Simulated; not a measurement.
# Pd2Ga2K, r2SCAN: a self-consistent calculation at fixed positions

Program: an electronic-structure code (development build), plane waves with its own PAW datasets. The cell is a known structure type with other elements put in, at an estimated volume. It was generated, and needn't be a real material.

## Input

Lengths are in Å, energies in eV and positions fractional. Keys for the starting density, mixing and convergence are left out.

```yaml
crystal:
  lattice:
    - [0.0, 4.397982, 0.0]
    - [4.397982, 0.0, 0.0]
    - [2.198991, 2.198991, -5.209933]
  atoms:
    - { symbol: Pd, position: [0.75, 0.25, 0.5] }
    - { symbol: Pd, position: [0.25, 0.75, 0.5] }
    - { symbol: Ga, position: [0.375, 0.375, 0.25] }
    - { symbol: Ga, position: [0.625, 0.625, 0.75] }
    - { symbol: K, position: [0.0, 0.0, 0.0] }
kpoints:
  mp_grid: { grid: [5, 5, 4], shift: [0.5, 0.5, 0.0] }
magnetization:
  spin_polarized: false
scf:
  occupations: { method: fermi_dirac, width: 0.1112 }
  lower_state_search: "off"
hamiltonian:
  pseudopotentials: { kind: paw }
  xc: r2scan
basis:
  ecutwfc: 500
```

## Result

- Free energy: -23096.6059 eV per cell, -4619.3212 eV per atom (its zero depends on the PAW datasets)
- Energy extrapolated to zero smearing: -23096.5514 eV per cell
- Valence electrons: 71
- k-points at the start of the run: 33
- Spin: not polarised

Electrons near each atom are the smooth valence density's integral over a sphere (radii in Å: Pd 1.40, Ga 1.40, K 1.40). The spheres may overlap, only waves up to 11 Å⁻¹ are summed, and the values aren't ionic charges.

| Atom | Electrons |
|---|---|
| Pd 1 | 17.31 |
| Pd 2 | 17.31 |
| Ga 3 | 12.13 |
| Ga 4 | 12.13 |
| K 5 | 7.92 |

Long-wave Fourier components of the smooth valence density, as its integral over the cell times exp(-iG·r), in electrons:

| h k l | d, Å | Re | Im |
|---|---|---|---|
| 0 0 1 | 5.210 | -23.8 | 0.00 |
| 0 1 0 | 4.052 | -8.46 | 0.00 |
| 0 1 1 | 4.052 | -8.46 | 0.00 |
| 1 0 0 | 4.052 | -8.46 | 0.00 |
| 1 0 1 | 4.052 | -8.46 | 0.00 |
| 1 1 1 | 3.110 | -0.26 | 0.00 |
| 1 -1 0 | 3.110 | -0.26 | 0.00 |
| 0 1 2 | 2.726 | 16.7 | 0.00 |
| 0 1 -1 | 2.726 | 16.7 | 0.00 |
| 1 0 2 | 2.726 | 16.7 | 0.00 |
| 1 0 -1 | 2.726 | 16.7 | 0.00 |
| 1 1 0 | 2.670 | 25.6 | 0.00 |
| 1 1 2 | 2.670 | 25.6 | 0.00 |
| 1 -1 1 | 2.670 | 25.6 | 0.00 |

This state isn't known to be the ground state.
